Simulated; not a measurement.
# Ge2Dy, PBE +U: a self-consistent calculation at fixed positions

Program: an electronic-structure code (development build), plane waves with its own PAW datasets. The cell is a known structure type with other elements put in, then strained and with its atoms displaced. It was generated, and needn't be a real material.

## Input

Lengths are in Å, energies in eV and positions fractional. Keys for the starting density, mixing and convergence are left out.

```yaml
crystal:
  lattice:
    - [4.220491, -0.005731, 0.013317]
    - [-2.115209, 3.633505, 0.044187]
    - [0.012982, 0.057235, 4.187561]
  atoms:
    - { symbol: Ge, position: [0.316169, 0.743991, 0.460534] }
    - { symbol: Ge, position: [0.640832, 0.351125, 0.522996] }
    - { symbol: Dy, position: [0.015334, 0.003156, 0.998664], spin: 5.0 }
kpoints:
  mp_grid: { grid: [5, 5, 4], shift: [0.0, 0.0, 0.5] }
magnetization:
  spin_polarized: true
scf:
  occupations: { method: fermi_dirac, width: 0.0178 }
hamiltonian:
  pseudopotentials: { kind: paw }
  xc: pbe
  hubbard:
    sites: [{ species: Dy, l: f, u_eff: 5.29 }]
    projectors: all-electron-ortho-atomic
basis:
  ecutwfc: 420
```

## Result

- Free energy: -19195.5124 eV per cell, -6398.5041 eV per atom (its zero depends on the PAW datasets)
- Energy extrapolated to zero smearing: -19195.5114 eV per cell
- Valence electrons: 48
- k-points at the start of the run: 50
- Spin: collinear
- Total spin moment of the cell: about 4.9 μB

Electrons near each atom are the smooth valence density's integral over a sphere (radii in Å: Ge 1.40, Dy 1.40). The spheres may overlap, only waves up to 11 Å⁻¹ are summed, and the values aren't ionic charges. The spin moments are the program's own, from other spheres that don't overlap.

| Atom | Electrons | Spin moment, μB |
|---|---|---|
| Ge 1 | 13.29 | -0.01 |
| Ge 2 | 13.26 | -0.02 |
| Dy 3 | 17.75 | 4.89 |

Eigenvalues of the Hubbard occupation matrices (spin up; spin down):

- Dy 3 4f: 1.00 1.00 1.00 1.00 1.00 1.00 1.00; 0.00 0.01 0.01 0.01 0.13 1.00 1.00

Long-wave Fourier components of the smooth valence density, as its integral over the cell times exp(-iG·r), in electrons:

| h k l | d, Å | Re | Im |
|---|---|---|---|
| 0 0 1 | 4.186 | -6.95 | -1.02 |
| 1 -1 0 | 3.653 | 1.81 | -6.84 |
| 1 0 0 | 3.644 | 2.95 | -2.91 |
| 0 1 0 | 3.630 | 7.35 | 1.83 |
| 0 1 1 | 2.781 | 20.9 | -2.43 |
| 1 0 1 | 2.775 | 18.0 | 0.15 |
| 1 -1 -1 | 2.764 | 19.7 | 2.20 |
| 1 -1 1 | 2.741 | 24.1 | 5.80 |
| 1 0 -1 | 2.723 | 23.9 | -0.17 |
| 0 1 -1 | 2.705 | 13.8 | -1.17 |
| 2 -1 0 | 2.110 | 21.7 | 6.57 |
| 1 -2 0 | 2.102 | 19.7 | 9.04 |
| 1 1 0 | 2.097 | 23.6 | -3.46 |
| 0 0 2 | 2.093 | 22.8 | 1.58 |

This state isn't known to be the ground state. An open f shell has many self-consistent states, and a run often ends in a higher one.
